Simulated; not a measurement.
# Nd4Au2La4O2, PBE: a self-consistent calculation at fixed positions

Program: an electronic-structure code (development build), plane waves with its own PAW datasets. The cell is disordered. It was generated, and needn't be a real material.

## Input

Lengths are in Å, energies in eV and positions fractional. Keys for the starting density, mixing and convergence are left out.

```yaml
crystal:
  lattice:
    - [6.33746, -1.308259, -0.399625]
    - [2.095455, 5.858204, -0.734118]
    - [0.470844, 0.743542, 8.156066]
  atoms:
    - { symbol: Nd, position: [0.063987, 0.315706, 0.965299] }
    - { symbol: Nd, position: [0.153552, 0.803075, 0.959092] }
    - { symbol: Nd, position: [0.389204, 0.468337, 0.687873] }
    - { symbol: Nd, position: [0.527302, 0.94854, 0.661609] }
    - { symbol: Au, position: [0.849201, 0.577555, 0.706026] }
    - { symbol: Au, position: [0.913922, 0.059705, 0.219568] }
    - { symbol: La, position: [0.046515, 0.648498, 0.392945] }
    - { symbol: La, position: [0.48719, 0.241084, 0.321054] }
    - { symbol: La, position: [0.036805, 0.159211, 0.56008] }
    - { symbol: La, position: [0.611157, 0.69582, 0.155395] }
    - { symbol: O, position: [0.852819, 0.037472, 0.809391] }
    - { symbol: O, position: [0.230646, 0.965239, 0.310192] }
kpoints:
  mp_grid: { grid: [3, 3, 3], shift: [0.0, 0.0, 0.0] }
magnetization:
  spin_polarized: false
scf:
  occupations: { method: fermi_dirac }
  lower_state_search: "off"
hamiltonian:
  pseudopotentials: { kind: paw }
  xc: pbe
basis:
  ecutwfc: 420
```

## Result

- Free energy: -81754.1506 eV per cell, -6812.8459 eV per atom (its zero depends on the PAW datasets)
- Energy extrapolated to zero smearing: -81752.9763 eV per cell
- Valence electrons: 150
- k-points at the start of the run: 14
- Spin: not polarised

Electrons near each atom are the smooth valence density's integral over a sphere (radii in Å: Nd 1.40, Au 1.40, La 1.40, O 0.95). The spheres may overlap, only waves up to 11 Å⁻¹ are summed, and the values aren't ionic charges.

| Atom | Electrons |
|---|---|
| Nd 1 | 11.64 |
| Nd 2 | 11.64 |
| Nd 3 | 11.70 |
| Nd 4 | 11.61 |
| Au 5 | 17.94 |
| Au 6 | 18.03 |
| La 7 | 8.35 |
| La 8 | 8.32 |
| La 9 | 8.36 |
| La 10 | 8.23 |
| O 11 | 5.51 |
| O 12 | 5.57 |

Long-wave Fourier components of the smooth valence density, as its integral over the cell times exp(-iG·r), in electrons:

| h k l | d, Å | Re | Im |
|---|---|---|---|
| 0 0 1 | 8.201 | -3.55 | 8.98 |
| 1 0 0 | 6.413 | 27.0 | 2.37 |
| 0 1 0 | 6.198 | 7.70 | 2.48 |
| 1 0 -1 | 5.106 | 15.2 | 2.11 |
| 1 0 1 | 4.999 | 9.20 | -7.65 |
| 0 1 -1 | 4.967 | 9.60 | 26.5 |
| 0 1 1 | 4.923 | -4.02 | -19.7 |
| 1 1 0 | 4.820 | 2.63 | -3.23 |
| 1 1 -1 | 4.199 | 7.56 | 16.2 |
| 1 -1 0 | 4.165 | 7.93 | 4.78 |
| 1 1 1 | 4.113 | 13.6 | -26.8 |
| 0 0 2 | 4.100 | -28.0 | -11.3 |
| 1 -1 -1 | 3.725 | -0.34 | 18.6 |
| 1 -1 1 | 3.701 | 3.34 | 2.19 |

This state isn't known to be the ground state.
